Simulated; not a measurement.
# TbPd3B, r2SCAN: a self-consistent calculation at fixed positions

Program: an electronic-structure code (development build), plane waves with its own PAW datasets. The cell is a known structure type with other elements put in, then strained and with its atoms displaced. It was generated, and needn't be a real material.

## Input

Lengths are in Å, energies in eV and positions fractional. Keys for the starting density, mixing and convergence are left out.

```yaml
crystal:
  lattice:
    - [4.184156, -0.055274, 0.015317]
    - [-0.055274, 4.151986, 0.020578]
    - [0.015317, 0.020578, 4.160806]
  atoms:
    - { symbol: Tb, position: [0.990467, 0.995197, 0.013416] }
    - { symbol: Pd, position: [0.995869, 0.511644, 0.510786] }
    - { symbol: Pd, position: [0.506821, 0.008431, 0.491121] }
    - { symbol: Pd, position: [0.505862, 0.504676, 0.006285] }
    - { symbol: B, position: [0.488553, 0.487632, 0.472226] }
kpoints:
  mp_grid: { grid: [4, 4, 4], shift: [0.0, 0.0, 0.5] }
magnetization:
  spin_polarized: false
scf:
  occupations: { method: fermi_dirac, width: 0.0319 }
  lower_state_search: standard
hamiltonian:
  pseudopotentials: { kind: paw }
  xc: r2scan
basis:
  ecutwfc: 500
```

## Result

- Free energy: -31067.5094 eV per cell, -6213.5019 eV per atom (its zero depends on the PAW datasets)
- Energy extrapolated to zero smearing: -31067.5004 eV per cell
- Valence electrons: 76
- k-points at the start of the run: 32
- Spin: not polarised

Electrons near each atom are the smooth valence density's integral over a sphere (radii in Å: Tb 1.40, Pd 1.40, B 1.15). The spheres may overlap, only waves up to 11 Å⁻¹ are summed, and the values aren't ionic charges.

| Atom | Electrons |
|---|---|
| Tb 1 | 16.92 |
| Pd 2 | 17.68 |
| Pd 3 | 17.71 |
| Pd 4 | 17.73 |
| B 5 | 3.46 |

Long-wave Fourier components of the smooth valence density, as its integral over the cell times exp(-iG·r), in electrons:

| h k l | d, Å | Re | Im |
|---|---|---|---|
| 1 0 0 | 4.183 | -2.00 | 2.22 |
| 0 0 1 | 4.161 | -1.97 | -1.96 |
| 0 1 0 | 4.151 | -1.96 | 0.98 |
| 1 -1 0 | 2.986 | 1.29 | -1.04 |
| 1 0 1 | 2.961 | 1.22 | 1.61 |
| 0 1 1 | 2.953 | 1.08 | -1.11 |
| 1 0 -1 | 2.939 | 1.08 | -0.75 |
| 0 1 -1 | 2.924 | 1.20 | 2.24 |
| 1 1 0 | 2.908 | 1.17 | 2.12 |
| 1 -1 -1 | 2.428 | 37.1 | 2.74 |
| 1 -1 1 | 2.424 | 37.2 | -0.21 |
| 1 1 1 | 2.397 | 36.7 | -2.72 |
| 1 1 -1 | 2.370 | 36.1 | 0.19 |
| 2 0 0 | 2.091 | 32.2 | 0.21 |

This state isn't known to be the ground state.
